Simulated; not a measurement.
# MnS, a composed functional: a self-consistent calculation at fixed positions

Program: an electronic-structure code (development build), plane waves with its own PAW datasets. The cell is a known structure type with other elements put in, then strained and with its atoms displaced. It was generated, and needn't be a real material.

## Input

Lengths are in Å, energies in eV and positions fractional. Keys for the starting density, mixing and convergence are left out.

```yaml
crystal:
  lattice:
    - [-0.082523, 2.64754, 2.695322]
    - [2.699452, 0.021404, 2.591396]
    - [2.777655, 2.621816, -0.056798]
  atoms:
    - { symbol: Mn, position: [0.018608, 0.980241, 0.012582] }
    - { symbol: S, position: [0.215207, 0.311626, 0.235547] }
kpoints:
  mp_grid: { grid: [6, 6, 6], shift: [0.5, 0.0, 0.0] }
magnetization:
  spin_polarized: false
scf:
  occupations: { method: methfessel_paxton, width: 0.0501 }
  lower_state_search: "off"
hamiltonian:
  pseudopotentials: { kind: paw }
  xc: { exchange: { rpw86: 0.82, rpbe: 0.18 }, correlation: vwn5 }
basis:
  ecutwfc: 420
```

## Result

- Free energy: -4877.7628 eV per cell, -2438.8814 eV per atom (its zero depends on the PAW datasets)
- Energy extrapolated to zero smearing: -4877.7628 eV per cell
- Valence electrons: 21
- k-points at the start of the run: 108
- Spin: not polarised

Electrons near each atom are the smooth valence density's integral over a sphere (radii in Å: Mn 1.40, S 1.32). The spheres may overlap, only waves up to 11 Å⁻¹ are summed, and the values aren't ionic charges.

| Atom | Electrons |
|---|---|
| Mn 1 | 14.69 |
| S 2 | 5.65 |

Long-wave Fourier components of the smooth valence density, as its integral over the cell times exp(-iG·r), in electrons:

| h k l | d, Å | Re | Im |
|---|---|---|---|
| 1 0 0 | 3.185 | 11.3 | -4.15 |
| 0 0 1 | 3.143 | 10.9 | -3.73 |
| 1 1 1 | 3.062 | 10.7 | 2.01 |
| 0 1 0 | 3.028 | 9.35 | -1.17 |
| 0 1 1 | 2.776 | 7.74 | 1.16 |
| 1 1 0 | 2.668 | 7.61 | 0.45 |
| 1 0 1 | 2.624 | 7.46 | -2.54 |
| 1 0 -1 | 1.983 | 8.32 | -0.18 |
| 1 -1 0 | 1.908 | 7.49 | -1.34 |
| 1 1 2 | 1.906 | 7.75 | -1.06 |
| 2 1 1 | 1.887 | 7.62 | -1.25 |
| 1 2 1 | 1.869 | 7.47 | 0.11 |
| 0 1 -1 | 1.854 | 7.26 | 1.14 |
| 1 -1 -1 | 1.690 | 5.99 | -0.85 |

This state isn't known to be the ground state.
